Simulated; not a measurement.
# La4Mg8, a composed functional: a self-consistent calculation at fixed positions

Program: an electronic-structure code (development build), plane waves with its own PAW datasets. The cell is a known structure type with other elements put in, then strained and with its atoms displaced. It was generated, and needn't be a real material.

## Input

Lengths are in Å, energies in eV and positions fractional. Keys for the starting density, mixing and convergence are left out.

```yaml
crystal:
  lattice:
    - [6.464375, -0.105155, -0.057861]
    - [-3.323254, 5.671366, -0.004548]
    - [-0.093267, -0.062312, 10.705143]
  atoms:
    - { symbol: La, position: [0.346043, 0.678309, 0.0855] }
    - { symbol: La, position: [0.623725, 0.316032, 0.569095] }
    - { symbol: La, position: [0.271389, 0.643048, 0.430243] }
    - { symbol: La, position: [0.687852, 0.342419, 0.951144] }
    - { symbol: Mg, position: [0.971682, 0.985994, 0.010194] }
    - { symbol: Mg, position: [0.013286, 0.02089, 0.490795] }
    - { symbol: Mg, position: [0.857129, 0.710256, 0.248398] }
    - { symbol: Mg, position: [0.144707, 0.768254, 0.745345] }
    - { symbol: Mg, position: [0.32294, 0.184692, 0.26262] }
    - { symbol: Mg, position: [0.152841, 0.307699, 0.727954] }
    - { symbol: Mg, position: [0.783917, 0.10675, 0.269181] }
    - { symbol: Mg, position: [0.643304, 0.821611, 0.753317] }
kpoints:
  mp_grid: { grid: [3, 3, 2], shift: [0.0, 0.5, 0.0] }
magnetization:
  spin_polarized: false
scf:
  occupations: { method: fermi_dirac }
  lower_state_search: "off"
hamiltonian:
  pseudopotentials: { kind: paw }
  xc: { exchange: { rpw86: 0.53, b88: 0.47 }, correlation: pbe }
basis:
  ecutwfc: 420
```

## Result

- Free energy: -40607.4486 eV per cell, -3383.9541 eV per atom (its zero depends on the PAW datasets)
- Energy extrapolated to zero smearing: -40607.2084 eV per cell
- Valence electrons: 124
- k-points at the start of the run: 10
- Spin: not polarised

Electrons near each atom are the smooth valence density's integral over a sphere (radii in Å: La 1.40, Mg 1.40). The spheres may overlap, only waves up to 11 Å⁻¹ are summed, and the values aren't ionic charges.

| Atom | Electrons |
|---|---|
| La 1 | 8.14 |
| La 2 | 8.13 |
| La 3 | 8.15 |
| La 4 | 8.10 |
| Mg 5 | 8.80 |
| Mg 6 | 8.87 |
| Mg 7 | 8.88 |
| Mg 8 | 8.81 |
| Mg 9 | 8.85 |
| Mg 10 | 8.82 |
| Mg 11 | 8.88 |
| Mg 12 | 8.79 |

Long-wave Fourier components of the smooth valence density, as its integral over the cell times exp(-iG·r), in electrons:

| h k l | d, Å | Re | Im |
|---|---|---|---|
| 0 0 1 | 10.703 | -3.26 | -3.32 |
| 1 -1 0 | 5.681 | 10.6 | 3.11 |
| 0 1 0 | 5.616 | 11.7 | 2.55 |
| 1 0 0 | 5.523 | 11.8 | -0.35 |
| 0 0 2 | 5.352 | -14.7 | -1.65 |
| 1 -1 -1 | 5.038 | 3.73 | 4.33 |
| 0 1 -1 | 4.998 | 2.35 | 11.2 |
| 1 -1 1 | 4.998 | -4.70 | -3.56 |
| 1 0 -1 | 4.952 | -5.68 | 6.46 |
| 0 1 1 | 4.948 | -3.10 | -1.24 |
| 1 0 1 | 4.866 | 2.73 | 6.27 |
| 1 -1 -2 | 3.914 | -0.77 | -1.85 |
| 0 1 -2 | 3.898 | -1.30 | -8.08 |
| 1 0 -2 | 3.885 | 4.31 | -0.71 |

This state isn't known to be the ground state.
